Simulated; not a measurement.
# Cu2CaS2, a composed functional: a self-consistent calculation at fixed positions

Program: an electronic-structure code (development build), plane waves with its own PAW datasets. The cell matches entry 4001658 of the Crystallography Open Database, at 1.014 times its volume per atom.

## Input

Lengths are in Å, energies in eV and positions fractional. Keys for the starting density, mixing and convergence are left out.

```yaml
crystal:
  lattice:
    - [1.979112, 3.427922, 0.0]
    - [-1.979112, 3.427922, 0.0]
    - [0.0, 0.0, 6.55317]
  atoms:
    - { symbol: Cu, position: [0.3333, 0.3334, 0.37649] }
    - { symbol: Cu, position: [0.6667, 0.6666, 0.62351] }
    - { symbol: Ca, position: [0.0, 0.0, 0.0] }
    - { symbol: S, position: [0.3333, 0.3334, 0.7463] }
    - { symbol: S, position: [0.6667, 0.6666, 0.2537] }
kpoints:
  mp_grid: { grid: [3, 3, 2], shift: [0, 0, 0] }
magnetization:
  spin_polarized: false
scf:
  occupations: { method: fermi_dirac }
hamiltonian:
  pseudopotentials: { kind: paw }
  xc: { exchange: pbesol, correlation: pbesol, exx: { coeff: 0.45 } }
basis:
  ecutwfc: 420
```

## Result

The hybrid ran on the mesh above. Its free energy and density were then corrected to a 5×5×3 mesh, by adding the change that a PBEsol run showed between the two meshes.

- Free energy: -16816.1877 eV per cell, -3363.2375 eV per atom (its zero depends on the PAW datasets)
- Valence electrons: 60
- k-points at the start of the run: 8
- Spin: not polarised

Electrons near each atom are the smooth valence density's integral over a sphere (radii in Å: Cu 1.40, Ca 1.40, S 1.32). The spheres may overlap, only waves up to 11 Å⁻¹ are summed, and the values aren't ionic charges.

| Atom | Electrons |
|---|---|
| Cu 1 | 18.57 |
| Cu 2 | 18.57 |
| Ca 3 | 8.43 |
| S 4 | 5.50 |
| S 5 | 5.50 |

Long-wave Fourier components of the smooth valence density, as its integral over the cell times exp(-iG·r), in electrons:

| h k l | d, Å | Re | Im |
|---|---|---|---|
| 0 0 1 | 6.553 | -17.2 | 0.00 |
| 0 1 0 | 3.428 | -12.6 | 0.00 |
| 1 0 0 | 3.428 | -12.5 | 0.00 |
| 1 1 0 | 3.428 | -12.5 | 0.00 |
| 0 0 2 | 3.277 | 0.41 | 0.00 |
| 0 1 1 | 3.038 | 3.00 | 0.00 |
| 0 1 -1 | 3.038 | 29.4 | 0.00 |
| 1 0 1 | 3.038 | 2.98 | 0.00 |
| 1 0 -1 | 3.038 | 29.4 | 0.00 |
| 1 1 1 | 3.038 | 29.4 | 0.00 |
| 1 1 -1 | 3.038 | 2.98 | 0.00 |
| 0 1 2 | 2.369 | 28.2 | 0.00 |
| 0 1 -2 | 2.369 | -16.7 | 0.00 |
| 1 0 2 | 2.369 | 28.2 | 0.00 |

This state isn't known to be the ground state.
